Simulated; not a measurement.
# Cd2, PBE: a self-consistent calculation at fixed positions

Program: an electronic-structure code (development build), plane waves with its own PAW datasets. The cell is a crystal's, with a point defect. It was generated, and needn't be a real material.

## Input

Lengths are in Å, energies in eV and positions fractional. Keys for the starting density, mixing and convergence are left out.

```yaml
crystal:
  lattice:
    - [2.523961, 4.305572, -0.060777]
    - [-2.463395, 4.270604, 0.080869]
    - [-0.099629, 0.008159, 3.534282]
  atoms:
    - { symbol: Cd, position: [0.324787, 0.335047, 0.500658] }
    - { symbol: Cd, position: [0.672081, 0.666189, 0.508221] }
kpoints:
  mp_grid: { grid: [4, 4, 5], shift: [0.5, 0.5, 0.0] }
magnetization:
  spin_polarized: false
scf:
  occupations: { method: fermi_dirac }
  lower_state_search: "off"
hamiltonian:
  pseudopotentials: { kind: paw }
  xc: pbe
basis:
  ecutwfc: 420
```

## Result

- Free energy: -16508.2559 eV per cell, -8254.1279 eV per atom (its zero depends on the PAW datasets)
- Energy extrapolated to zero smearing: -16508.2404 eV per cell
- Valence electrons: 40
- k-points at the start of the run: 40
- Spin: not polarised

Electrons near each atom are the smooth valence density's integral over a sphere (radii in Å: Cd 1.40). The spheres may overlap, only waves up to 11 Å⁻¹ are summed, and the values aren't ionic charges.

| Atom | Electrons |
|---|---|
| Cd 1 | 18.66 |
| Cd 2 | 18.66 |

Long-wave Fourier components of the smooth valence density, as its integral over the cell times exp(-iG·r), in electrons:

| h k l | d, Å | Re | Im |
|---|---|---|---|
| 1 0 0 | 4.334 | -15.0 | -0.15 |
| 1 1 0 | 4.288 | -17.2 | -0.10 |
| 0 1 0 | 4.281 | -16.3 | 0.06 |
| 0 0 1 | 3.530 | -29.6 | 0.83 |
| 1 0 -1 | 2.802 | 12.4 | 0.47 |
| 0 1 1 | 2.795 | 12.4 | -0.40 |
| 1 1 1 | 2.732 | 13.9 | -0.30 |
| 1 1 -1 | 2.718 | 12.8 | 0.43 |
| 1 0 1 | 2.677 | 10.9 | -0.20 |
| 0 1 -1 | 2.657 | 13.0 | 0.31 |
| 2 1 0 | 2.495 | 23.2 | 0.37 |
| 1 -1 0 | 2.490 | 23.2 | 0.32 |
| 1 2 0 | 2.464 | 23.1 | 0.05 |
| 2 0 0 | 2.167 | -11.6 | -0.23 |

This state isn't known to be the ground state.
